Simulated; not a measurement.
# IrSb, a composed functional: a self-consistent calculation at fixed positions

Program: an electronic-structure code (development build), plane waves with its own PAW datasets. The cell is a known structure type with other elements put in, at an estimated volume. It was generated, and needn't be a real material.

## Input

Lengths are in Å, energies in eV and positions fractional. Keys for the starting density, mixing and convergence are left out.

```yaml
crystal:
  lattice:
    - [0.0, 2.832386, 2.832386]
    - [2.832386, 0.0, 2.832386]
    - [2.832386, 2.832386, 0.0]
  atoms:
    - { symbol: Ir, position: [0.0, 0.0, 0.0] }
    - { symbol: Sb, position: [0.5, 0.5, 0.5] }
kpoints:
  mp_grid: { grid: [3, 3, 3], shift: [0, 0, 0] }
magnetization:
  spin_polarized: false
scf:
  occupations: { method: gaussian, width: 0.1221 }
hamiltonian:
  pseudopotentials: { kind: paw }
  xc:
    exchange: pbe
    correlation: pbe
    exx: [{ coeff: 0.173, omega: 1.189 }, { coeff: 0.05 }]
basis:
  ecutwfc: 420
```

## Result

The hybrid ran on the mesh above. Its free energy and density were then corrected to a 6×6×6 mesh, by adding the change that a PBE run showed between the two meshes.

- Free energy: -18422.1116 eV per cell, -9211.0558 eV per atom (its zero depends on the PAW datasets)
- Valence electrons: 32
- k-points at the start of the run: 4
- Spin: not polarised

Electrons near each atom are the smooth valence density's integral over a sphere (radii in Å: Ir 1.40, Sb 1.40). The spheres may overlap, only waves up to 11 Å⁻¹ are summed, and the values aren't ionic charges.

| Atom | Electrons |
|---|---|
| Ir 1 | 15.85 |
| Sb 2 | 12.99 |

Long-wave Fourier components of the smooth valence density, as the integral over the cell of the density times exp(-iG·r), in electrons:

| h k l | d, Å | Re | Im |
|---|---|---|---|
| 0 0 1 | 3.271 | 1.38 | 0.00 |
| 0 1 0 | 3.271 | 1.38 | 0.00 |
| 1 0 0 | 3.271 | 1.38 | 0.00 |
| 1 1 1 | 3.271 | 1.38 | 0.00 |
| 0 1 1 | 2.832 | 17.7 | 0.00 |
| 1 0 1 | 2.832 | 17.7 | 0.00 |
| 1 1 0 | 2.832 | 17.7 | 0.00 |
| 1 2 1 | 2.003 | 11.6 | 0.00 |
| 2 1 1 | 2.003 | 11.6 | 0.00 |
| 0 1 -1 | 2.003 | 11.6 | 0.00 |
| 1 0 -1 | 2.003 | 11.6 | 0.00 |
| 1 1 2 | 2.003 | 11.6 | 0.00 |
| 1 -1 0 | 2.003 | 11.6 | 0.00 |
| 0 1 2 | 1.708 | -0.72 | 0.00 |

This state isn't known to be the ground state.
